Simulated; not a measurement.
# Sr2O4, PBE: a self-consistent calculation at fixed positions

Program: an electronic-structure code (development build), plane waves with its own PAW datasets. The cell is a crystal's, with a point defect. It was generated, and needn't be a real material.

## Input

Lengths are in Å, energies in eV and positions fractional. Keys for the starting density, mixing and convergence are left out.

```yaml
crystal:
  lattice:
    - [0.024891, 3.932961, 0.084717]
    - [3.862397, 0.024891, 0.104993]
    - [1.771293, 1.839859, -6.183866]
  atoms:
    - { symbol: Sr, position: [0.449831, 0.376335, 0.28176] }
    - { symbol: Sr, position: [0.661025, 0.671311, 0.752846] }
    - { symbol: O, position: [0.484074, 0.038216, 0.994189] }
    - { symbol: O, position: [0.043881, 0.50665, 0.975266] }
    - { symbol: O, position: [0.168802, 0.133049, 0.617991] }
    - { symbol: O, position: [0.774759, 0.829551, 0.342401] }
kpoints:
  mp_grid: { grid: [5, 5, 3], shift: [0.5, 0.0, 0.0] }
magnetization:
  spin_polarized: false
scf:
  occupations: { method: fermi_dirac }
  lower_state_search: "off"
hamiltonian:
  pseudopotentials: { kind: paw }
  xc: pbe
basis:
  ecutwfc: 420
```

## Result

- Free energy: -9354.3956 eV per cell, -1559.0659 eV per atom (its zero depends on the PAW datasets)
- Energy extrapolated to zero smearing: -9354.2212 eV per cell
- Valence electrons: 44
- k-points at the start of the run: 38
- Spin: not polarised

Electrons near each atom are the smooth valence density's integral over a sphere (radii in Å: Sr 1.40, O 0.95). The spheres may overlap, only waves up to 11 Å⁻¹ are summed, and the values aren't ionic charges.

| Atom | Electrons |
|---|---|
| Sr 1 | 8.22 |
| Sr 2 | 8.18 |
| O 3 | 5.35 |
| O 4 | 5.34 |
| O 5 | 5.43 |
| O 6 | 5.42 |

Long-wave Fourier components of the smooth valence density, as its integral over the cell times exp(-iG·r), in electrons:

| h k l | d, Å | Re | Im |
|---|---|---|---|
| 0 0 1 | 6.267 | 2.51 | 0.32 |
| 1 0 0 | 3.797 | -5.71 | 1.92 |
| 0 1 0 | 3.745 | -1.30 | 0.77 |
| 1 0 1 | 3.705 | -0.78 | 3.05 |
| 0 1 1 | 3.632 | -5.92 | 1.20 |
| 0 0 2 | 3.134 | -2.10 | 3.41 |
| 1 0 -1 | 2.926 | -2.49 | -4.01 |
| 0 1 -1 | 2.914 | -1.10 | -0.60 |
| 1 0 2 | 2.803 | -1.14 | -8.14 |
| 1 1 1 | 2.768 | 6.42 | -0.30 |
| 0 1 2 | 2.761 | -1.14 | -6.74 |
| 1 -1 0 | 2.738 | 7.98 | -1.54 |
| 1 1 0 | 2.600 | -12.2 | 0.50 |
| 1 -1 1 | 2.517 | -13.0 | -0.95 |

This state isn't known to be the ground state.
